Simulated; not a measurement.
# Li4C2O6, r2SCAN: a self-consistent calculation at fixed positions

Program: an electronic-structure code (development build), plane waves with its own PAW datasets. The cell matches entry 9009642 of the Crystallography Open Database, at 1.010 times its volume per atom.

## Input

Lengths are in Å, energies in eV and positions fractional. Keys for the starting density, mixing and convergence are left out.

```yaml
crystal:
  lattice:
    - [4.18964014, 2.49469138, 0.0]
    - [4.18964014, -2.49469138, 0.0]
    - [2.59234184, 0.0, -5.64211801]
  atoms:
    - { symbol: Li, position: [0.6398, 0.7512, 0.1688] }
    - { symbol: Li, position: [0.2488, 0.3602, 0.3312] }
    - { symbol: Li, position: [0.3602, 0.2488, 0.8312] }
    - { symbol: Li, position: [0.7512, 0.6398, 0.6688] }
    - { symbol: C, position: [0.0676, 0.9324, 0.75] }
    - { symbol: C, position: [0.9324, 0.0676, 0.25] }
    - { symbol: O, position: [0.3231, 0.6769, 0.75] }
    - { symbol: O, position: [0.6769, 0.3231, 0.25] }
    - { symbol: O, position: [0.0834, 0.2102, 0.6864] }
    - { symbol: O, position: [0.7898, 0.9166, 0.8136] }
    - { symbol: O, position: [0.9166, 0.7898, 0.3136] }
    - { symbol: O, position: [0.2102, 0.0834, 0.1864] }
kpoints:
  mp_grid: { grid: [4, 4, 3], shift: [0.0, 0.0, 0.5] }
magnetization:
  spin_polarized: false
scf:
  occupations: { method: fermi_dirac }
  lower_state_search: "off"
hamiltonian:
  pseudopotentials: { kind: paw }
  xc: r2scan
basis:
  ecutwfc: 500
```

## Result

- Free energy: -4744.0406 eV per cell, -395.3367 eV per atom (its zero depends on the PAW datasets)
- Energy extrapolated to zero smearing: -4744.0406 eV per cell
- Valence electrons: 56
- k-points at the start of the run: 17
- Spin: not polarised

Electrons near each atom are the smooth valence density's integral over a sphere (radii in Å: Li 1.40, C 1.06, O 0.95). The spheres may overlap, only waves up to 11 Å⁻¹ are summed, and the values aren't ionic charges.

| Atom | Electrons |
|---|---|
| Li 1 | 3.61 |
| Li 2 | 3.61 |
| Li 3 | 3.61 |
| Li 4 | 3.61 |
| C 5 | 5.89 |
| C 6 | 5.89 |
| O 7 | 6.02 |
| O 8 | 6.02 |
| O 9 | 6.00 |
| O 10 | 6.00 |
| O 11 | 6.00 |
| O 12 | 6.00 |

Long-wave Fourier components of the smooth valence density, as its integral over the cell times exp(-iG·r), in electrons:

| h k l | d, Å | Re | Im |
|---|---|---|---|
| 0 1 0 | 4.173 | 9.02 | 0.00 |
| 1 0 0 | 4.173 | 9.02 | 0.00 |
| 1 1 0 | 3.807 | 2.99 | 0.00 |
| 0 1 1 | 3.796 | -2.14 | 0.00 |
| 1 0 1 | 3.796 | 2.14 | 0.00 |
| 0 1 -1 | 3.039 | 8.45 | 0.00 |
| 1 0 -1 | 3.039 | -8.45 | 0.00 |
| 1 1 2 | 2.925 | -22.7 | 0.00 |
| 0 0 2 | 2.821 | -28.3 | 0.00 |
| 0 1 2 | 2.633 | -8.03 | 0.00 |
| 1 0 2 | 2.633 | -8.03 | 0.00 |
| 1 -1 0 | 2.495 | 13.4 | 0.00 |
| 1 2 1 | 2.436 | -14.7 | 0.00 |
| 2 1 1 | 2.436 | 14.7 | 0.00 |

This state isn't known to be the ground state.
